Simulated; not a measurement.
# O8Mg2Na4Si2, r2SCAN: a self-consistent calculation at fixed positions

Program: an electronic-structure code (development build), plane waves with its own PAW datasets. The cell is strained, with displaced atoms. It was generated, and needn't be a real material.

## Input

Lengths are in Å, energies in eV and positions fractional. Keys for the starting density, mixing and convergence are left out.

```yaml
crystal:
  lattice:
    - [7.114449, -0.123677, -0.097121]
    - [-0.096685, 5.434751, 0.016851]
    - [-0.070035, 0.016114, 5.353044]
  atoms:
    - { symbol: O, position: [0.710961, 0.582795, 0.433083] }
    - { symbol: O, position: [0.212349, 0.392804, 0.943174] }
    - { symbol: O, position: [0.289289, 0.713707, 0.317781] }
    - { symbol: O, position: [0.778645, 0.289752, 0.782541] }
    - { symbol: Mg, position: [0.984422, 0.184197, 0.973206] }
    - { symbol: Mg, position: [0.504007, 0.824072, 0.512991] }
    - { symbol: O, position: [0.930662, 0.203159, 0.344084] }
    - { symbol: O, position: [0.447226, 0.784062, 0.870472] }
    - { symbol: O, position: [0.551331, 0.146813, 0.471548] }
    - { symbol: O, position: [0.061265, 0.865021, 0.932932] }
    - { symbol: Na, position: [0.512007, 0.192883, 0.969574] }
    - { symbol: Na, position: [0.007772, 0.799926, 0.508946] }
    - { symbol: Na, position: [0.759095, 0.667543, 0.978577] }
    - { symbol: Na, position: [0.253632, 0.316836, 0.494892] }
    - { symbol: Si, position: [0.260227, 0.671372, 0.026861] }
    - { symbol: Si, position: [0.753805, 0.307817, 0.520662] }
kpoints:
  mp_grid: { grid: [3, 4, 4], shift: [0.0, 0.5, 0.0] }
magnetization:
  spin_polarized: false
scf:
  occupations: { method: fermi_dirac, width: 0.0318 }
  lower_state_search: "off"
hamiltonian:
  pseudopotentials: { kind: paw }
  xc: r2scan
basis:
  ecutwfc: 500
```

## Result

- Free energy: -15653.3035 eV per cell, -978.3315 eV per atom (its zero depends on the PAW datasets)
- Energy extrapolated to zero smearing: -15653.3035 eV per cell
- Valence electrons: 112
- k-points at the start of the run: 24
- Spin: not polarised

Electrons near each atom are the smooth valence density's integral over a sphere (radii in Å: O 0.95, Mg 1.40, Na 1.40, Si 1.40). The spheres may overlap, only waves up to 11 Å⁻¹ are summed, and the values aren't ionic charges.

| Atom | Electrons |
|---|---|
| O 1 | 5.88 |
| O 2 | 5.88 |
| O 3 | 5.92 |
| O 4 | 6.11 |
| Mg 5 | 10.13 |
| Mg 6 | 10.17 |
| O 7 | 5.79 |
| O 8 | 5.83 |
| O 9 | 5.90 |
| O 10 | 5.77 |
| Na 11 | 8.38 |
| Na 12 | 8.38 |
| Na 13 | 8.35 |
| Na 14 | 8.33 |
| Si 15 | 6.65 |
| Si 16 | 8.16 |

Long-wave Fourier components of the smooth valence density, as the integral over the cell of the density times exp(-iG·r), in electrons:

| h k l | d, Å | Re | Im |
|---|---|---|---|
| 1 0 0 | 7.109 | -0.65 | 1.62 |
| 0 1 0 | 5.432 | 1.38 | -1.38 |
| 0 0 1 | 5.351 | -1.11 | 5.52 |
| 1 -1 0 | 4.391 | -2.78 | 5.00 |
| 1 0 -1 | 4.331 | 11.9 | 2.07 |
| 1 1 0 | 4.245 | 2.55 | -6.10 |
| 1 0 1 | 4.222 | 4.41 | -1.73 |
| 0 1 1 | 3.823 | 2.11 | -4.75 |
| 0 1 -1 | 3.802 | -2.85 | -8.17 |
| 2 0 0 | 3.555 | 9.16 | 0.64 |
| 1 -1 -1 | 3.430 | 1.62 | 1.69 |
| 1 -1 1 | 3.361 | 6.47 | -0.74 |
| 1 1 -1 | 3.345 | 3.29 | -0.43 |
| 1 1 1 | 3.307 | 3.33 | -3.80 |

This state isn't known to be the ground state.
